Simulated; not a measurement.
# Ta2O5, a composed functional: a self-consistent calculation at fixed positions

Program: an electronic-structure code (development build), plane waves with its own PAW datasets. The cell matches entry 2102124 of the Crystallography Open Database, at 1.000 times its volume per atom.

## Input

Lengths are in Å, energies in eV and positions fractional. Keys for the starting density, mixing and convergence are left out.

```yaml
crystal:
  lattice:
    - [2.6126, 2.34955, 0.0]
    - [2.6126, -2.34955, 0.0]
    - [1.82822, 0.0, -5.56057]
  atoms:
    - { symbol: Ta, position: [0.2172, 0.2172, 0.7304] }
    - { symbol: Ta, position: [0.7828, 0.7828, 0.2696] }
    - { symbol: O, position: [0.353, 0.025, 0.066] }
    - { symbol: O, position: [0.975, 0.647, 0.934] }
    - { symbol: O, position: [0.771, 0.409, 0.677] }
    - { symbol: O, position: [0.591, 0.229, 0.323] }
    - { symbol: O, position: [0.201, 0.799, 0.5] }
kpoints:
  mp_grid: { grid: [4, 4, 2], shift: [0, 0, 0] }
magnetization:
  spin_polarized: false
scf:
  occupations: { method: gaussian, width: 0.0254 }
hamiltonian:
  pseudopotentials: { kind: paw }
  xc: { preset: r2scan0, exx: 0.062 }
basis:
  ecutwfc: 500
```

## Result

The hybrid ran on the mesh above. Its free energy and density were then corrected to a 5×5×3 mesh, by adding the change that an r2SCAN run showed between the two meshes.

- Free energy: -22730.8665 eV per cell, -3247.2666 eV per atom (its zero depends on the PAW datasets)
- Valence electrons: 56
- k-points at the start of the run: 14
- Spin: not polarised

Electrons near each atom are the smooth valence density's integral over a sphere (radii in Å: Ta 1.40, O 0.95). The spheres may overlap, only waves up to 11 Å⁻¹ are summed, and the values aren't ionic charges.

| Atom | Electrons |
|---|---|
| Ta 1 | 11.95 |
| Ta 2 | 11.95 |
| O 3 | 5.80 |
| O 4 | 5.80 |
| O 5 | 6.05 |
| O 6 | 6.05 |
| O 7 | 5.86 |

Long-wave Fourier components of the smooth valence density, as its integral over the cell times exp(-iG·r), in electrons:

| h k l | d, Å | Re | Im |
|---|---|---|---|
| 0 0 1 | 5.561 | -2.65 | 0.00 |
| 0 1 0 | 3.413 | 2.87 | 0.33 |
| 1 0 0 | 3.413 | 2.87 | -0.33 |
| 0 1 1 | 3.235 | 11.0 | -5.67 |
| 1 0 1 | 3.235 | 11.0 | 5.67 |
| 0 0 2 | 2.780 | -6.41 | 0.00 |
| 0 1 -1 | 2.665 | -6.35 | 7.73 |
| 1 0 -1 | 2.665 | -6.35 | -7.73 |
| 1 1 1 | 2.587 | -1.31 | 0.00 |
| 1 1 0 | 2.482 | -7.50 | 0.00 |
| 0 1 2 | 2.425 | -1.92 | 7.62 |
| 1 0 2 | 2.425 | -1.92 | -7.62 |
| 1 -1 0 | 2.350 | -2.11 | -14.4 |
| 1 1 2 | 2.229 | -3.67 | 0.00 |

This state isn't known to be the ground state.
